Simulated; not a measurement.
# Sr4Pd4In2, RPBE: a self-consistent calculation at fixed positions

Program: an electronic-structure code (development build), plane waves with its own PAW datasets. The cell is disordered. It was generated, and needn't be a real material.

## Input

Lengths are in Å, energies in eV and positions fractional. Keys for the starting density, mixing and convergence are left out.

```yaml
crystal:
  lattice:
    - [6.867718, 0.739996, 0.278062]
    - [-0.558906, 5.559453, -0.517814]
    - [-0.014608, -0.237115, 7.170056]
  atoms:
    - { symbol: Sr, position: [0.96191, 0.200243, 0.939969] }
    - { symbol: Sr, position: [0.657704, 0.737541, 0.545919] }
    - { symbol: Sr, position: [0.199595, 0.912243, 0.572605] }
    - { symbol: Sr, position: [0.691284, 0.709278, 0.014923] }
    - { symbol: Pd, position: [0.171517, 0.508123, 0.249072] }
    - { symbol: Pd, position: [0.005983, 0.422217, 0.581646] }
    - { symbol: Pd, position: [0.519542, 0.179148, 0.904853] }
    - { symbol: Pd, position: [0.466634, 0.26403, 0.393441] }
    - { symbol: In, position: [0.89048, 0.057597, 0.318871] }
    - { symbol: In, position: [0.27433, 0.588192, 0.888584] }
kpoints:
  mp_grid: { grid: [3, 3, 3], shift: [0.0, 0.5, 0.5] }
magnetization:
  spin_polarized: false
scf:
  occupations: { method: fermi_dirac }
  lower_state_search: "off"
hamiltonian:
  pseudopotentials: { kind: paw }
  xc: rpbe
basis:
  ecutwfc: 420
```

## Result

- Free energy: -53339.0798 eV per cell, -5333.9080 eV per atom (its zero depends on the PAW datasets)
- Energy extrapolated to zero smearing: -53338.9737 eV per cell
- Valence electrons: 138
- k-points at the start of the run: 14
- Spin: not polarised

Electrons near each atom are the smooth valence density's integral over a sphere (radii in Å: Sr 1.40, Pd 1.40, In 1.40). The spheres may overlap, only waves up to 11 Å⁻¹ are summed, and the values aren't ionic charges.

| Atom | Electrons |
|---|---|
| Sr 1 | 8.16 |
| Sr 2 | 8.10 |
| Sr 3 | 8.15 |
| Sr 4 | 8.10 |
| Pd 5 | 17.17 |
| Pd 6 | 17.25 |
| Pd 7 | 17.10 |
| Pd 8 | 17.05 |
| In 9 | 11.55 |
| In 10 | 11.49 |

Long-wave Fourier components of the smooth valence density, as its integral over the cell times exp(-iG·r), in electrons:

| h k l | d, Å | Re | Im |
|---|---|---|---|
| 0 0 1 | 7.114 | -9.10 | -4.10 |
| 1 0 0 | 6.909 | 2.00 | -11.9 |
| 0 1 0 | 5.567 | -17.1 | -23.2 |
| 1 0 1 | 5.046 | -15.5 | -2.40 |
| 1 0 -1 | 4.871 | -10.7 | 6.97 |
| 0 1 -1 | 4.677 | 7.41 | 1.04 |
| 1 1 0 | 4.352 | -12.1 | 28.3 |
| 1 -1 0 | 4.319 | -11.7 | 14.9 |
| 0 1 1 | 4.140 | -1.35 | 5.16 |
| 1 -1 1 | 3.903 | 6.96 | -4.87 |
| 1 1 -1 | 3.843 | -11.1 | 11.6 |
| 1 1 1 | 3.593 | 25.8 | 4.64 |
| 0 0 2 | 3.557 | 14.6 | 23.9 |
| 1 -1 -1 | 3.511 | -8.76 | 16.8 |

This state isn't known to be the ground state.
